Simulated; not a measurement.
# ScRh3Si, a composed functional: a self-consistent calculation at fixed positions

Program: an electronic-structure code (development build), plane waves with its own PAW datasets. The cell is a known structure type with other elements put in, at an estimated volume. It was generated, and needn't be a real material.

## Input

Lengths are in Å, energies in eV and positions fractional. Keys for the starting density, mixing and convergence are left out.

```yaml
crystal:
  lattice:
    - [4.276189, 0.0, 0.0]
    - [0.0, 4.276189, 0.0]
    - [0.0, 0.0, 4.276189]
  atoms:
    - { symbol: Sc, position: [0.0, 0.0, 0.0] }
    - { symbol: Rh, position: [0.0, 0.5, 0.5] }
    - { symbol: Rh, position: [0.5, 0.0, 0.5] }
    - { symbol: Rh, position: [0.5, 0.5, 0.0] }
    - { symbol: Si, position: [0.5, 0.5, 0.5] }
kpoints:
  mp_grid: { grid: [3, 3, 3], shift: [0, 0, 0] }
magnetization:
  spin_polarized: false
scf:
  occupations: { method: fermi_dirac }
hamiltonian:
  pseudopotentials: { kind: paw }
  xc:
    exchange: hjs_pbesol
    correlation: pbesol
    exx: { coeff: 0.258, omega: 0.215 }
basis:
  ecutwfc: 420
```

## Result

The hybrid ran on the mesh above. Its free energy and density were then corrected to a 4×4×4 mesh, by adding the change that a PBEsol run showed between the two meshes.

- Free energy: -21824.9141 eV per cell, -4364.9828 eV per atom (its zero depends on the PAW datasets)
- Valence electrons: 66
- k-points at the start of the run: 4
- Spin: not polarised

Electrons near each atom are the smooth valence density's integral over a sphere (radii in Å: Sc 1.40, Rh 1.40, Si 1.40). The spheres may overlap, only waves up to 11 Å⁻¹ are summed, and the values aren't ionic charges.

| Atom | Electrons |
|---|---|
| Sc 1 | 9.23 |
| Rh 2 | 16.65 |
| Rh 3 | 16.65 |
| Rh 4 | 16.65 |
| Si 5 | 5.78 |

Long-wave Fourier components of the smooth valence density, as its integral over the cell times exp(-iG·r), in electrons:

| h k l | d, Å | Re | Im |
|---|---|---|---|
| 0 0 1 | 4.276 | -7.65 | 0.00 |
| 0 1 0 | 4.276 | -7.65 | 0.00 |
| 1 0 0 | 4.276 | -7.65 | 0.00 |
| 0 1 1 | 3.024 | -3.56 | 0.00 |
| 0 1 -1 | 3.024 | -3.56 | 0.00 |
| 1 0 1 | 3.024 | -3.56 | 0.00 |
| 1 0 -1 | 3.024 | -3.56 | 0.00 |
| 1 1 0 | 3.024 | -3.56 | 0.00 |
| 1 -1 0 | 3.024 | -3.56 | 0.00 |
| 1 1 1 | 2.469 | 31.1 | 0.00 |
| 1 1 -1 | 2.469 | 31.1 | 0.00 |
| 1 -1 1 | 2.469 | 31.1 | 0.00 |
| 1 -1 -1 | 2.469 | 31.1 | 0.00 |
| 0 0 2 | 2.138 | 26.6 | 0.00 |

This state isn't known to be the ground state.
